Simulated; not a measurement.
# Ge2Ti2S6, PBE +U: a self-consistent calculation at fixed positions

Program: an electronic-structure code (development build), plane waves with its own PAW datasets. The cell is a known structure type with other elements put in, at an estimated volume. It was generated, and needn't be a real material.

## Input

Lengths are in Å, energies in eV and positions fractional. Keys for the starting density, mixing and convergence are left out.

```yaml
crystal:
  lattice:
    - [4.23203643, 0.0, 4.23203643]
    - [0.0, 4.23203643, 0.0]
    - [4.23203643, 0.0, -4.23203643]
  atoms:
    - { symbol: Ge, position: [0.0, 0.0, 0.0] }
    - { symbol: Ge, position: [0.5, 0.0, 0.5] }
    - { symbol: Ti, position: [0.0, 0.5, 0.5], spin: 1.0 }
    - { symbol: Ti, position: [0.5, 0.5, 0.0], spin: 1.0 }
    - { symbol: S, position: [0.25, 0.5, 0.25] }
    - { symbol: S, position: [0.75, 0.5, 0.75] }
    - { symbol: S, position: [0.25, 0.5, 0.75] }
    - { symbol: S, position: [0.75, 0.5, 0.25] }
    - { symbol: S, position: [0.0, 0.0, 0.5] }
    - { symbol: S, position: [0.5, 0.0, 0.0] }
kpoints:
  mp_grid: { grid: [3, 4, 3], shift: [0.0, 0.0, 0.0] }
magnetization:
  spin_polarized: true
scf:
  occupations: { method: fermi_dirac }
  lower_state_search: "off"
hamiltonian:
  pseudopotentials: { kind: paw }
  xc: pbe
  hubbard:
    projectors: all-electron-ortho-atomic
    sites: [{ species: Ti, l: d, u_eff: 6.24 }]
basis:
  ecutwfc: 420
```

## Result

- Free energy: -18985.9732 eV per cell, -1898.5973 eV per atom (its zero depends on the PAW datasets)
- Energy extrapolated to zero smearing: -18985.9363 eV per cell
- Valence electrons: 88
- k-points at the start of the run: 9
- Spin: collinear
- Total spin moment of the cell: about 0.2 μB

Electrons near each atom are the smooth valence density's integral over a sphere (radii in Å: Ge 1.40, Ti 1.40, S 1.32). The spheres may overlap, only waves up to 11 Å⁻¹ are summed, and the values aren't ionic charges. The spin moments are the program's own, from other spheres that don't overlap.

| Atom | Electrons | Spin moment, μB |
|---|---|---|
| Ge 1 | 12.37 | 0.00 |
| Ge 2 | 12.37 | 0.00 |
| Ti 3 | 12.70 | 0.10 |
| Ti 4 | 12.70 | 0.10 |
| S 5 | 5.77 | -0.01 |
| S 6 | 5.77 | -0.01 |
| S 7 | 5.77 | -0.01 |
| S 8 | 5.77 | -0.01 |
| S 9 | 5.76 | -0.01 |
| S 10 | 5.76 | -0.01 |

Long-wave Fourier components of the smooth valence density, as its integral over the cell times exp(-iG·r), in electrons:

| h k l | d, Å | Re | Im |
|---|---|---|---|
| 0 1 0 | 4.232 | -3.81 | 0.00 |
| 1 0 1 | 4.232 | -3.79 | 0.00 |
| 1 0 -1 | 4.232 | -3.79 | 0.00 |
| 0 0 2 | 2.993 | 28.2 | 0.00 |
| 1 1 1 | 2.993 | 28.2 | 0.00 |
| 1 1 -1 | 2.993 | 28.2 | 0.00 |
| 1 -1 1 | 2.993 | 28.2 | 0.00 |
| 1 -1 -1 | 2.993 | 28.2 | 0.00 |
| 2 0 0 | 2.993 | 28.2 | 0.00 |
| 0 1 2 | 2.443 | 15.1 | 0.00 |
| 0 1 -2 | 2.443 | 15.1 | 0.00 |
| 2 1 0 | 2.443 | 15.1 | 0.00 |
| 2 -1 0 | 2.443 | 15.1 | 0.00 |
| 0 2 0 | 2.116 | 32.0 | 0.00 |

This state isn't known to be the ground state.
